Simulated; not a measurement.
# Sb2Au2Na3, PBEsol with spin-orbit coupling: a self-consistent calculation at fixed positions

Program: an electronic-structure code (development build), plane waves with its own PAW datasets. The cell is a crystal's, with a point defect. It was generated, and needn't be a real material.

## Input

Lengths are in Å, energies in eV and positions fractional. Keys for the starting density, mixing and convergence are left out.

```yaml
crystal:
  lattice:
    - [4.662467, 3.793193, 0.003357]
    - [4.660773, -3.791115, 0.010567]
    - [-0.008765, 0.005569, -5.859655]
  atoms:
    - { symbol: Sb, position: [0.221957, 0.739613, 0.705466] }
    - { symbol: Sb, position: [0.775177, 0.167095, 0.25293] }
    - { symbol: Au, position: [0.463539, 0.510515, 0.955978] }
    - { symbol: Au, position: [0.488222, 0.477969, 0.505459] }
    - { symbol: Na, position: [0.617787, 0.039158, 0.73826] }
    - { symbol: Na, position: [0.322449, 0.047312, 0.261778] }
    - { symbol: Na, position: [0.003397, 0.638161, 0.235383] }
kpoints:
  mp_grid: { grid: [3, 3, 3], shift: [0.0, 0.5, 0.5] }
magnetization:
  noncollinear: true
  spin_orbit: true
scf:
  occupations: { method: fermi_dirac }
hamiltonian:
  pseudopotentials: { kind: paw_fr }
  xc: pbesol
basis:
  ecutwfc: 420
```

## Result

- Free energy: -43336.3239 eV per cell, -6190.9034 eV per atom (its zero depends on the PAW datasets)
- Energy extrapolated to zero smearing: -43336.2581 eV per cell
- Valence electrons: 95
- k-points at the start of the run: 14
- Spin: spinor wavefunctions, with every site's spin moment under 0.01 μB

Electrons near each atom are the smooth valence density's integral over a sphere (radii in Å: Sb 1.40, Au 1.40, Na 1.40). The spheres may overlap, only waves up to 11 Å⁻¹ are summed, and the values aren't ionic charges.

| Atom | Electrons |
|---|---|
| Sb 1 | 13.58 |
| Sb 2 | 13.13 |
| Au 3 | 17.99 |
| Au 4 | 18.06 |
| Na 5 | 8.27 |
| Na 6 | 8.25 |
| Na 7 | 8.22 |

Long-wave Fourier components of the smooth valence density, as its integral over the cell times exp(-iG·r), in electrons:

| h k l | d, Å | Re | Im |
|---|---|---|---|
| 1 0 0 | 5.885 | -29.9 | -6.87 |
| 0 1 0 | 5.882 | -17.2 | 2.21 |
| 0 0 1 | 5.860 | -4.86 | -3.40 |
| 1 1 0 | 4.662 | 38.4 | 19.5 |
| 0 1 -1 | 4.158 | 14.2 | 6.75 |
| 1 0 -1 | 4.153 | -9.02 | 14.6 |
| 1 0 1 | 4.151 | 12.3 | -13.0 |
| 0 1 1 | 4.144 | -16.1 | -4.98 |
| 1 -1 0 | 3.792 | -3.85 | -0.39 |
| 1 1 -1 | 3.653 | 1.91 | -10.5 |
| 1 1 1 | 3.643 | -7.99 | 8.45 |
| 1 -1 1 | 3.186 | -7.13 | 5.82 |
| 1 -1 -1 | 3.181 | 10.8 | 2.66 |
| 2 0 0 | 2.942 | 8.37 | 4.88 |

This state isn't known to be the ground state.
